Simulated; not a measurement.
# F12Ag2Pd2, PBE: a self-consistent calculation at fixed positions

Program: an electronic-structure code (development build), plane waves with its own PAW datasets. The cell is a slab in vacuum. It was generated, and needn't be a real material.

## Input

Lengths are in Å, energies in eV and positions fractional. Keys for the starting density, mixing and convergence are left out.

```yaml
crystal:
  lattice:
    - [4.95366, 0.0, 0.0]
    - [-2.205071, -9.624922, 0.0]
    - [0.0, 0.0, 14.535276]
  atoms:
    - { symbol: F, position: [0.953968, 0.186502, 0.25745] }
    - { symbol: F, position: [0.157996, 0.918995, 0.28629] }
    - { symbol: F, position: [0.845421, 0.379039, 0.112649] }
    - { symbol: F, position: [0.788401, 0.668106, 0.124999] }
    - { symbol: Ag, position: [0.294878, 0.522968, 0.120074] }
    - { symbol: F, position: [0.395648, 0.419151, 0.235707] }
    - { symbol: F, position: [0.235547, 0.640912, 0.011174] }
    - { symbol: Ag, position: [0.581263, 0.061597, 0.273125] }
    - { symbol: F, position: [0.37741, 0.369072, 0.029393] }
    - { symbol: F, position: [0.226592, 0.672097, 0.214903] }
    - { symbol: F, position: [0.892073, 0.140721, 0.0559] }
    - { symbol: F, position: [0.711109, 0.893084, 0.189899] }
    - { symbol: F, position: [0.431541, 0.159854, 0.130035] }
    - { symbol: F, position: [0.175147, 0.881585, 0.104853] }
    - { symbol: Pd, position: [0.635299, 0.252534, 0.036735] }
    - { symbol: Pd, position: [0.981794, 0.789593, 0.212802] }
kpoints:
  mp_grid: { grid: [4, 2, 1], shift: [0.5, 0.5, 0.0] }
magnetization:
  spin_polarized: false
scf:
  occupations: { method: fermi_dirac }
  lower_state_search: "off"
hamiltonian:
  pseudopotentials: { kind: paw }
  xc: pbe
basis:
  ecutwfc: 420
```

## Result

- Free energy: -38806.5472 eV per cell, -2425.4092 eV per atom (its zero depends on the PAW datasets)
- Energy extrapolated to zero smearing: -38806.3674 eV per cell
- Valence electrons: 158
- k-points at the start of the run: 4
- Spin: not polarised

Electrons near each atom are the smooth valence density's integral over a sphere (radii in Å: F 0.96, Ag 1.40, Pd 1.40). The spheres may overlap, only waves up to 11 Å⁻¹ are summed, and the values aren't ionic charges.

| Atom | Electrons |
|---|---|
| F 1 | 6.57 |
| F 2 | 6.80 |
| F 3 | 6.68 |
| F 4 | 6.68 |
| Ag 5 | 17.92 |
| F 6 | 6.54 |
| F 7 | 6.55 |
| Ag 8 | 17.81 |
| F 9 | 6.69 |
| F 10 | 6.72 |
| F 11 | 6.63 |
| F 12 | 6.67 |
| F 13 | 6.66 |
| F 14 | 6.54 |
| Pd 15 | 17.99 |
| Pd 16 | 18.42 |

Long-wave Fourier components of the smooth valence density, as its integral over the cell times exp(-iG·r), in electrons:

| h k l | d, Å | Re | Im |
|---|---|---|---|
| 0 0 1 | 14.535 | 75.5 | -109 |
| 0 1 0 | 9.625 | 3.21 | -5.57 |
| 0 1 1 | 8.025 | -11.9 | -24.3 |
| 0 1 -1 | 8.025 | -27.0 | 1.50 |
| 0 0 2 | 7.268 | -25.6 | -66.5 |
| 0 1 2 | 5.800 | -23.6 | -5.39 |
| 0 1 -2 | 5.800 | -30.8 | -45.0 |
| 0 0 3 | 4.845 | -8.44 | -0.88 |
| 1 0 0 | 4.829 | -5.93 | -6.05 |
| 0 2 0 | 4.812 | -9.05 | -5.49 |
| 1 -1 0 | 4.763 | -17.8 | -5.21 |
| 1 0 1 | 4.582 | -9.73 | -5.33 |
| 1 0 -1 | 4.582 | -2.34 | -3.01 |
| 0 2 1 | 4.569 | -16.2 | -4.15 |

This state isn't known to be the ground state.
